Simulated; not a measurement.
# Sn2Zr2F12, r2SCAN: a self-consistent calculation at fixed positions

Program: an electronic-structure code (development build), plane waves with its own PAW datasets. The cell is a slab in vacuum. It was generated, and needn't be a real material.

## Input

Lengths are in Å, energies in eV and positions fractional. Keys for the starting density, mixing and convergence are left out.

```yaml
crystal:
  lattice:
    - [7.061038, 0.0, 0.0]
    - [0.068114, -5.313767, 0.0]
    - [0.0, 0.0, 22.37939885]
  atoms:
    - { symbol: Sn, position: [0.086828, 0.029928, 0.46403286] }
    - { symbol: Sn, position: [0.406523, 0.961086, 0.59719458] }
    - { symbol: Zr, position: [0.592814, 0.48261, 0.46289317] }
    - { symbol: Zr, position: [0.901092, 0.502646, 0.59931764] }
    - { symbol: F, position: [0.783004, 0.192284, 0.45055775] }
    - { symbol: F, position: [0.407824, 0.20689, 0.48593792] }
    - { symbol: F, position: [0.705363, 0.796995, 0.6201864] }
    - { symbol: F, position: [0.089912, 0.809303, 0.57828323] }
    - { symbol: F, position: [0.815074, 0.703571, 0.50557233] }
    - { symbol: F, position: [0.387829, 0.669368, 0.42145085] }
    - { symbol: F, position: [0.67479, 0.307602, 0.55671944] }
    - { symbol: F, position: [0.513489, 0.321865, 0.3798136] }
    - { symbol: F, position: [0.746908, 0.680994, 0.40364679] }
    - { symbol: F, position: [0.432019, 0.680905, 0.52809146] }
    - { symbol: F, position: [0.135375, 0.300239, 0.39406594] }
    - { symbol: F, position: [0.04997, 0.31303, 0.53133054] }
kpoints:
  mp_grid: { grid: [3, 4, 1], shift: [0.0, 0.0, 0.0] }
magnetization:
  spin_polarized: false
scf:
  occupations: { method: fermi_dirac, width: 0.0168 }
  lower_state_search: "off"
hamiltonian:
  pseudopotentials: { kind: paw }
  xc: r2scan
efield:
  axis: 3
  dipole_correction: true
basis:
  ecutwfc: 500
```

## Result

- Free energy: -30191.2362 eV per cell, -1886.9523 eV per atom (its zero depends on the PAW datasets)
- Energy extrapolated to zero smearing: -30191.2236 eV per cell
- Valence electrons: 136
- k-points at the start of the run: 7
- Spin: not polarised

Electrons near each atom are the smooth valence density's integral over a sphere (radii in Å: Sn 1.40, Zr 1.40, F 0.96). The spheres may overlap, only waves up to 11 Å⁻¹ are summed, and the values aren't ionic charges.

| Atom | Electrons |
|---|---|
| Sn 1 | 11.89 |
| Sn 2 | 11.85 |
| Zr 3 | 10.36 |
| Zr 4 | 9.74 |
| F 5 | 6.74 |
| F 6 | 6.74 |
| F 7 | 6.72 |
| F 8 | 6.70 |
| F 9 | 6.71 |
| F 10 | 6.69 |
| F 11 | 6.72 |
| F 12 | 6.56 |
| F 13 | 6.67 |
| F 14 | 6.75 |
| F 15 | 6.59 |
| F 16 | 6.74 |

Long-wave Fourier components of the smooth valence density, as its integral over the cell times exp(-iG·r), in electrons:

| h k l | d, Å | Re | Im |
|---|---|---|---|
| 0 0 1 | 22.379 | -120 | 2.84 |
| 0 0 2 | 11.190 | 79.6 | -3.37 |
| 0 0 3 | 7.460 | -31.3 | 1.01 |
| 1 0 0 | 7.061 | -8.06 | 9.26 |
| 1 0 1 | 6.733 | 3.28 | -4.02 |
| 1 0 -1 | 6.733 | 9.36 | -11.3 |
| 1 0 2 | 5.971 | 1.78 | -1.84 |
| 1 0 -2 | 5.971 | -5.93 | 9.44 |
| 0 0 4 | 5.595 | -6.96 | 2.97 |
| 0 1 0 | 5.314 | -7.90 | -0.61 |
| 0 1 1 | 5.170 | -4.80 | 8.20 |
| 0 1 -1 | 5.170 | 18.3 | -5.16 |
| 1 0 3 | 5.128 | -4.06 | 5.56 |
| 1 0 -3 | 5.128 | -0.64 | -5.25 |

This state isn't known to be the ground state.
